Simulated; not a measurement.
# C2Cl2O4Bi2, r2SCAN with spin-orbit coupling: a self-consistent calculation at fixed positions

Program: an electronic-structure code (development build), plane waves with its own PAW datasets. The cell is a known structure type with other elements put in, then strained and with its atoms displaced. It was generated, and needn't be a real material.

## Input

Lengths are in Å, energies in eV and positions fractional. Keys for the starting density, mixing and convergence are left out.

```yaml
crystal:
  lattice:
    - [3.046763, 2.971426, -0.021851]
    - [3.063591, -2.988454, 0.025342]
    - [0.878073, 0.072947, -9.654257]
  atoms:
    - { symbol: C, position: [0.653326, 0.365786, 0.491007] }
    - { symbol: C, position: [0.35665, 0.62111, 0.496479] }
    - { symbol: Cl, position: [0.254285, 0.262666, 0.882573] }
    - { symbol: Cl, position: [0.733189, 0.748609, 0.122696] }
    - { symbol: O, position: [0.781207, 0.344127, 0.619746] }
    - { symbol: O, position: [0.660185, 0.23591, 0.393712] }
    - { symbol: O, position: [0.187888, 0.649787, 0.391431] }
    - { symbol: O, position: [0.327692, 0.814079, 0.604169] }
    - { symbol: Bi, position: [0.773282, 0.78244, 0.774972] }
    - { symbol: Bi, position: [0.214442, 0.210306, 0.237188] }
kpoints:
  mp_grid: { grid: [4, 4, 2], shift: [0.5, 0.5, 0.0] }
magnetization:
  noncollinear: true
  spin_orbit: true
scf:
  occupations: { method: fermi_dirac }
hamiltonian:
  pseudopotentials: { kind: paw_fr }
  xc: r2scan
basis:
  ecutwfc: 500
```

## Result

- Free energy: -29695.7484 eV per cell, -2969.5748 eV per atom (its zero depends on the PAW datasets)
- Energy extrapolated to zero smearing: -29695.6701 eV per cell
- Valence electrons: 76
- k-points at the start of the run: 16
- Spin: spinor wavefunctions, with every site's spin moment under 0.01 μB

Electrons near each atom are the smooth valence density's integral over a sphere (radii in Å: C 1.06, Cl 1.28, O 0.95, Bi 1.40). The spheres may overlap, only waves up to 11 Å⁻¹ are summed, and the values aren't ionic charges.

| Atom | Electrons |
|---|---|
| C 1 | 5.67 |
| C 2 | 4.98 |
| Cl 3 | 6.14 |
| Cl 4 | 6.15 |
| O 5 | 5.77 |
| O 6 | 6.21 |
| O 7 | 5.91 |
| O 8 | 5.78 |
| Bi 9 | 12.48 |
| Bi 10 | 12.58 |

Long-wave Fourier components of the smooth valence density, as its integral over the cell times exp(-iG·r), in electrons:

| h k l | d, Å | Re | Im |
|---|---|---|---|
| 0 0 1 | 9.654 | -12.6 | -0.31 |
| 0 0 2 | 4.827 | -10.9 | 1.88 |
| 0 1 0 | 4.273 | -3.14 | -0.58 |
| 1 0 0 | 4.243 | -2.42 | 0.23 |
| 1 0 1 | 3.995 | -8.83 | 0.03 |
| 0 1 1 | 3.985 | -6.85 | 1.26 |
| 0 1 -1 | 3.834 | 19.1 | 0.59 |
| 1 0 -1 | 3.783 | 18.1 | 1.41 |
| 1 0 2 | 3.311 | -1.80 | 0.02 |
| 0 1 2 | 3.285 | -2.01 | -1.36 |
| 0 0 3 | 3.218 | -6.27 | 0.00 |
| 0 1 -2 | 3.120 | -11.6 | 2.11 |
| 1 0 -2 | 3.076 | -10.5 | -1.32 |
| 1 1 0 | 3.043 | -5.54 | -1.01 |

This state isn't known to be the ground state.
